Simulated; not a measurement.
# H2Na, HSE06: a self-consistent calculation at fixed positions

Program: an electronic-structure code (development build), plane waves with its own PAW datasets. The cell is a known structure type with other elements put in, at an estimated volume. It was generated, and needn't be a real material.

## Input

Lengths are in Å, energies in eV and positions fractional. Keys for the starting density, mixing and convergence are left out.

```yaml
crystal:
  lattice:
    - [0.0, 2.544873, 2.544873]
    - [2.544873, 0.0, 2.544873]
    - [2.544873, 2.544873, 0.0]
  atoms:
    - { symbol: H, position: [0.25, 0.25, 0.25] }
    - { symbol: H, position: [0.75, 0.75, 0.75] }
    - { symbol: Na, position: [0.0, 0.0, 0.0] }
kpoints:
  mp_grid: { grid: [4, 4, 4], shift: [0, 0, 0] }
magnetization:
  spin_polarized: false
scf:
  occupations: { method: fermi_dirac }
hamiltonian:
  pseudopotentials: { kind: paw }
  xc: hse06
basis:
  ecutwfc: 420
```

## Result

The hybrid ran on the mesh above. Its free energy and density were then corrected to a 6×6×6 mesh, by adding the change that a PBE run showed between the two meshes.

- Free energy: -1516.3254 eV per cell, -505.4418 eV per atom (its zero depends on the PAW datasets)
- Valence electrons: 11
- k-points at the start of the run: 8
- Spin: not polarised

Electrons near each atom are the smooth valence density's integral over a sphere (radii in Å: H 0.66, Na 1.40). The spheres may overlap, only waves up to 11 Å⁻¹ are summed, and the values aren't ionic charges.

| Atom | Electrons |
|---|---|
| H 1 | 0.54 |
| H 2 | 0.54 |
| Na 3 | 8.44 |

Long-wave Fourier components of the smooth valence density, as its integral over the cell times exp(-iG·r), in electrons:

| h k l | d, Å | Re | Im |
|---|---|---|---|
| 0 0 1 | 2.939 | 6.61 | 0.00 |
| 0 1 0 | 2.939 | 6.61 | 0.00 |
| 1 0 0 | 2.939 | 6.61 | 0.00 |
| 1 1 1 | 2.939 | 6.61 | 0.00 |
| 0 1 1 | 2.545 | 5.04 | 0.00 |
| 1 0 1 | 2.545 | 5.04 | 0.00 |
| 1 1 0 | 2.545 | 5.04 | 0.00 |
| 1 -1 0 | 1.800 | 5.53 | 0.00 |
| 1 2 1 | 1.800 | 5.53 | 0.00 |
| 2 1 1 | 1.800 | 5.53 | 0.00 |
| 0 1 -1 | 1.800 | 5.53 | 0.00 |
| 1 0 -1 | 1.800 | 5.53 | 0.00 |
| 1 1 2 | 1.800 | 5.53 | 0.00 |
| 0 2 1 | 1.535 | 4.12 | 0.00 |

This state isn't known to be the ground state.
